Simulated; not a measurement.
# F8Li4K4, PBE: a self-consistent calculation at fixed positions

Program: an electronic-structure code (development build), plane waves with its own PAW datasets. The cell is a known structure type with other elements put in, then strained and with its atoms displaced. It was generated, and needn't be a real material.

## Input

Lengths are in Å, energies in eV and positions fractional. Keys for the starting density, mixing and convergence are left out.

```yaml
crystal:
  lattice:
    - [5.775748, 0.107353, -0.052872]
    - [2.783915, -5.486039, -0.082516]
    - [0.183088, -0.076747, -7.744111]
  atoms:
    - { symbol: F, position: [0.673604, 0.679802, 0.750513] }
    - { symbol: F, position: [0.335639, 0.314386, 0.259317] }
    - { symbol: Li, position: [0.442829, 0.587409, 0.633869] }
    - { symbol: Li, position: [0.958072, 0.581275, 0.867494] }
    - { symbol: Li, position: [0.527809, 0.424961, 0.359204] }
    - { symbol: Li, position: [0.036851, 0.414854, 0.136738] }
    - { symbol: K, position: [0.654482, 0.196241, 0.925041] }
    - { symbol: K, position: [0.15541, 0.168148, 0.578123] }
    - { symbol: K, position: [0.348175, 0.81407, 0.07995] }
    - { symbol: K, position: [0.840789, 0.826238, 0.427851] }
    - { symbol: F, position: [0.139314, 0.702309, 0.753974] }
    - { symbol: F, position: [0.83759, 0.294883, 0.249897] }
    - { symbol: F, position: [0.601737, 0.275852, 0.577917] }
    - { symbol: F, position: [0.112813, 0.277594, 0.922833] }
    - { symbol: F, position: [0.399385, 0.713152, 0.427399] }
    - { symbol: F, position: [0.886185, 0.708395, 0.07081] }
kpoints:
  mp_grid: { grid: [4, 3, 3], shift: [0.5, 0.0, 0.5] }
magnetization:
  spin_polarized: false
scf:
  occupations: { method: fermi_dirac }
  lower_state_search: "off"
hamiltonian:
  pseudopotentials: { kind: paw }
  xc: pbe
basis:
  ecutwfc: 420
```

## Result

- Free energy: -13458.7110 eV per cell, -841.1694 eV per atom (its zero depends on the PAW datasets)
- Energy extrapolated to zero smearing: -13458.7110 eV per cell
- Valence electrons: 104
- k-points at the start of the run: 18
- Spin: not polarised

Electrons near each atom are the smooth valence density's integral over a sphere (radii in Å: F 0.96, Li 1.40, K 1.40). The spheres may overlap, only waves up to 11 Å⁻¹ are summed, and the values aren't ionic charges.

| Atom | Electrons |
|---|---|
| F 1 | 6.71 |
| F 2 | 6.72 |
| Li 3 | 4.78 |
| Li 4 | 5.65 |
| Li 5 | 5.22 |
| Li 6 | 4.97 |
| K 7 | 7.80 |
| K 8 | 7.81 |
| K 9 | 7.80 |
| K 10 | 7.80 |
| F 11 | 6.72 |
| F 12 | 6.71 |
| F 13 | 6.72 |
| F 14 | 6.73 |
| F 15 | 6.75 |
| F 16 | 6.75 |

Long-wave Fourier components of the smooth valence density, as its integral over the cell times exp(-iG·r), in electrons:

| h k l | d, Å | Re | Im |
|---|---|---|---|
| 0 0 1 | 7.741 | -0.20 | 0.42 |
| 0 1 0 | 5.536 | -11.2 | -0.31 |
| 1 0 0 | 5.198 | 0.38 | 0.67 |
| 1 1 0 | 5.039 | 0.57 | 0.16 |
| 0 1 1 | 4.548 | -6.71 | 0.05 |
| 0 1 -1 | 4.459 | 3.57 | -0.16 |
| 1 0 1 | 4.356 | 10.4 | 2.18 |
| 1 1 1 | 4.300 | -11.4 | -1.87 |
| 1 0 -1 | 4.276 | 11.4 | -0.88 |
| 1 1 -1 | 4.150 | -10.9 | -0.26 |
| 0 0 2 | 3.870 | 2.62 | 0.63 |
| 0 1 2 | 3.204 | 12.0 | -0.21 |
| 1 -1 0 | 3.164 | 1.39 | -1.25 |
| 0 1 -2 | 3.142 | 10.5 | 1.71 |

This state isn't known to be the ground state.
